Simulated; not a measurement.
# Pd2Cr4O8, a composed functional: a self-consistent calculation at fixed positions

Program: an electronic-structure code (development build), plane waves with its own PAW datasets. The cell is a known structure type with other elements put in, at an estimated volume. It was generated, and needn't be a real material.

## Input

Lengths are in Å, energies in eV and positions fractional. Keys for the starting density, mixing and convergence are left out.

```yaml
crystal:
  lattice:
    - [0.0, 3.99347586, 3.99347586]
    - [3.99347586, 0.0, 3.99347586]
    - [3.99347586, 3.99347586, 0.0]
  atoms:
    - { symbol: Pd, position: [0.125, 0.125, 0.125] }
    - { symbol: Pd, position: [0.875, 0.875, 0.875] }
    - { symbol: Cr, position: [0.5, 0.5, 0.5] }
    - { symbol: Cr, position: [0.0, 0.5, 0.5] }
    - { symbol: Cr, position: [0.5, 0.5, 0.0] }
    - { symbol: Cr, position: [0.5, 0.0, 0.5] }
    - { symbol: O, position: [0.2639, 0.2639, 0.2639] }
    - { symbol: O, position: [0.2917, 0.7361, 0.7361] }
    - { symbol: O, position: [0.2639, 0.2639, 0.7083] }
    - { symbol: O, position: [0.7361, 0.2917, 0.7361] }
    - { symbol: O, position: [0.7083, 0.2639, 0.2639] }
    - { symbol: O, position: [0.7361, 0.7361, 0.7361] }
    - { symbol: O, position: [0.2639, 0.7083, 0.2639] }
    - { symbol: O, position: [0.7361, 0.7361, 0.2917] }
kpoints:
  mp_grid: { grid: [4, 4, 4], shift: [0.0, 0.0, 0.0] }
magnetization:
  spin_polarized: false
scf:
  occupations: { method: fermi_dirac }
  lower_state_search: "off"
hamiltonian:
  pseudopotentials: { kind: paw }
  xc: { exchange: rpw86, correlation: vwn5 }
basis:
  ecutwfc: 420
```

## Result

- Free energy: -32486.5538 eV per cell, -2320.4681 eV per atom (its zero depends on the PAW datasets)
- Energy extrapolated to zero smearing: -32486.3118 eV per cell
- Valence electrons: 140
- k-points at the start of the run: 8
- Spin: not polarised

Electrons near each atom are the smooth valence density's integral over a sphere (radii in Å: Pd 1.40, Cr 1.40, O 0.95). The spheres may overlap, only waves up to 11 Å⁻¹ are summed, and the values aren't ionic charges.

| Atom | Electrons |
|---|---|
| Pd 1 | 18.10 |
| Pd 2 | 18.10 |
| Cr 3 | 15.11 |
| Cr 4 | 15.11 |
| Cr 5 | 15.11 |
| Cr 6 | 15.11 |
| O 7 | 5.94 |
| O 8 | 5.94 |
| O 9 | 5.94 |
| O 10 | 5.94 |
| O 11 | 5.94 |
| O 12 | 5.94 |
| O 13 | 5.94 |
| O 14 | 5.94 |

Long-wave Fourier components of the smooth valence density, as its integral over the cell times exp(-iG·r), in electrons:

| h k l | d, Å | Re | Im |
|---|---|---|---|
| 1 1 1 | 4.611 | 7.69 | 0.00 |
| 0 0 1 | 4.611 | -7.69 | 0.00 |
| 0 1 0 | 4.611 | -7.69 | 0.00 |
| 1 0 0 | 4.611 | -7.69 | 0.00 |
| 1 1 2 | 2.824 | -23.2 | 0.00 |
| 1 -1 0 | 2.824 | 23.2 | 0.00 |
| 0 1 -1 | 2.824 | 23.2 | 0.00 |
| 1 0 -1 | 2.824 | 23.2 | 0.00 |
| 1 2 1 | 2.824 | -23.2 | 0.00 |
| 2 1 1 | 2.824 | -23.2 | 0.00 |
| 0 1 2 | 2.408 | -28.0 | 0.00 |
| 0 2 1 | 2.408 | -28.0 | 0.00 |
| 1 0 2 | 2.408 | -28.0 | 0.00 |
| 1 2 2 | 2.408 | -28.0 | 0.00 |

This state isn't known to be the ground state.
